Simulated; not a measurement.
# Ti8Te8, PBE: a self-consistent calculation at fixed positions

Program: an electronic-structure code (development build), plane waves with its own PAW datasets. The cell is a slab in vacuum. It was generated, and needn't be a real material.

## Input

Lengths are in Å, energies in eV and positions fractional. Keys for the starting density, mixing and convergence are left out.

```yaml
crystal:
  lattice:
    - [3.926554, 0.0, 0.0]
    - [-1.981786, -3.4094, 0.0]
    - [0.0, 0.0, 35.609088]
  atoms:
    - { symbol: Ti, position: [0.03578, 0.998948, 0.100408] }
    - { symbol: Ti, position: [0.046533, 0.024802, 0.273225] }
    - { symbol: Ti, position: [0.937282, 0.9996, 0.443707] }
    - { symbol: Ti, position: [0.003959, 0.981332, 0.614562] }
    - { symbol: Ti, position: [0.993208, 0.962673, 0.021758] }
    - { symbol: Ti, position: [0.003991, 0.031091, 0.187035] }
    - { symbol: Ti, position: [0.012974, 0.062824, 0.354622] }
    - { symbol: Ti, position: [0.036389, 0.015636, 0.530206] }
    - { symbol: Te, position: [0.663671, 0.334185, 0.144225] }
    - { symbol: Te, position: [0.66746, 0.343007, 0.316355] }
    - { symbol: Te, position: [0.635066, 0.318857, 0.489218] }
    - { symbol: Te, position: [0.722686, 0.4008, 0.65429] }
    - { symbol: Te, position: [0.331711, 0.722171, 0.06457] }
    - { symbol: Te, position: [0.317394, 0.622707, 0.226776] }
    - { symbol: Te, position: [0.284559, 0.6573, 0.40862] }
    - { symbol: Te, position: [0.313821, 0.644448, 0.56693] }
kpoints:
  mp_grid: { grid: [5, 5, 1], shift: [0.0, 0.0, 0.0] }
magnetization:
  spin_polarized: false
scf:
  occupations: { method: fermi_dirac }
  lower_state_search: "off"
hamiltonian:
  pseudopotentials: { kind: paw }
  xc: pbe
basis:
  ecutwfc: 420
```

## Result

- Free energy: -75839.9173 eV per cell, -4739.9948 eV per atom (its zero depends on the PAW datasets)
- Energy extrapolated to zero smearing: -75839.5999 eV per cell
- Valence electrons: 224
- k-points at the start of the run: 13
- Spin: not polarised

Electrons near each atom are the smooth valence density's integral over a sphere (radii in Å: Ti 1.40, Te 1.40). The spheres may overlap, only waves up to 11 Å⁻¹ are summed, and the values aren't ionic charges.

| Atom | Electrons |
|---|---|
| Ti 1 | 11.36 |
| Ti 2 | 11.04 |
| Ti 3 | 11.21 |
| Ti 4 | 11.03 |
| Ti 5 | 10.77 |
| Ti 6 | 11.18 |
| Ti 7 | 11.03 |
| Ti 8 | 11.32 |
| Te 9 | 14.41 |
| Te 10 | 14.47 |
| Te 11 | 14.43 |
| Te 12 | 14.28 |
| Te 13 | 14.54 |
| Te 14 | 14.43 |
| Te 15 | 14.41 |
| Te 16 | 14.45 |

Long-wave Fourier components of the smooth valence density, as its integral over the cell times exp(-iG·r), in electrons:

| h k l | d, Å | Re | Im |
|---|---|---|---|
| 0 0 1 | 35.609 | -47.4 | -74.2 |
| 0 0 2 | 17.805 | 22.1 | -45.8 |
| 0 0 3 | 11.870 | -0.26 | -1.66 |
| 0 0 4 | 8.902 | -12.3 | -16.6 |
| 0 0 5 | 7.122 | 1.07 | -19.3 |
| 0 0 6 | 5.935 | 3.14 | -0.61 |
| 0 0 7 | 5.087 | -9.58 | -7.32 |
| 0 0 8 | 4.451 | -8.16 | -12.7 |
| 0 0 9 | 3.957 | 10.4 | 10.5 |
| 0 0 10 | 3.561 | -8.91 | -11.2 |
| 1 -1 0 | 3.411 | 20.3 | -4.19 |
| 0 1 0 | 3.409 | 17.9 | -2.76 |
| 1 -1 1 | 3.395 | 5.70 | -8.61 |
| 1 -1 -1 | 3.395 | -8.09 | 10.5 |

This state isn't known to be the ground state.
